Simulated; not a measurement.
# SrPd5, r2SCAN: a self-consistent calculation at fixed positions

Program: an electronic-structure code (development build), plane waves with its own PAW datasets. The cell is a known structure type with other elements put in, then strained and with its atoms displaced. It was generated, and needn't be a real material.

## Input

Lengths are in Å, energies in eV and positions fractional. Keys for the starting density, mixing and convergence are left out.

```yaml
crystal:
  lattice:
    - [2.695473, 4.64146, 0.072295]
    - [-2.706948, 4.648086, 0.06394]
    - [0.006853, 0.064523, 4.245629]
  atoms:
    - { symbol: Sr, position: [0.038348, 0.002303, 0.966604] }
    - { symbol: Pd, position: [0.317644, 0.361437, 0.014411] }
    - { symbol: Pd, position: [0.642588, 0.624118, 0.010664] }
    - { symbol: Pd, position: [0.458732, 0.527141, 0.519054] }
    - { symbol: Pd, position: [0.485512, 0.964321, 0.549043] }
    - { symbol: Pd, position: [0.005162, 0.553095, 0.518643] }
kpoints:
  mp_grid: { grid: [4, 4, 4], shift: [0.5, 0.5, 0.0] }
magnetization:
  spin_polarized: false
scf:
  occupations: { method: fermi_dirac }
  lower_state_search: "off"
hamiltonian:
  pseudopotentials: { kind: paw }
  xc: r2scan
basis:
  ecutwfc: 500
```

## Result

- Free energy: -38484.5308 eV per cell, -6414.0885 eV per atom (its zero depends on the PAW datasets)
- Energy extrapolated to zero smearing: -38484.4457 eV per cell
- Valence electrons: 100
- k-points at the start of the run: 32
- Spin: not polarised

Electrons near each atom are the smooth valence density's integral over a sphere (radii in Å: Sr 1.40, Pd 1.40). The spheres may overlap, only waves up to 11 Å⁻¹ are summed, and the values aren't ionic charges.

| Atom | Electrons |
|---|---|
| Sr 1 | 8.15 |
| Pd 2 | 17.51 |
| Pd 3 | 17.56 |
| Pd 4 | 17.75 |
| Pd 5 | 17.50 |
| Pd 6 | 17.54 |

Long-wave Fourier components of the smooth valence density, as its integral over the cell times exp(-iG·r), in electrons:

| h k l | d, Å | Re | Im |
|---|---|---|---|
| 0 1 0 | 4.675 | -27.6 | 9.73 |
| 1 0 0 | 4.665 | -23.1 | -9.27 |
| 1 1 0 | 4.643 | -14.6 | -1.09 |
| 0 0 1 | 4.244 | -7.17 | 6.85 |
| 1 1 1 | 3.180 | 9.45 | -6.01 |
| 1 0 1 | 3.167 | 3.85 | 0.14 |
| 0 1 1 | 3.162 | -1.44 | -6.23 |
| 0 1 -1 | 3.123 | 2.09 | -12.4 |
| 1 0 -1 | 3.112 | 2.49 | 3.49 |
| 1 1 -1 | 3.087 | 7.30 | -2.26 |
| 1 -1 0 | 2.701 | 13.5 | 3.47 |
| 1 2 0 | 2.689 | 10.7 | -8.42 |
| 2 1 0 | 2.683 | 12.9 | 8.75 |
| 0 2 0 | 2.337 | 25.7 | -4.87 |

This state isn't known to be the ground state.
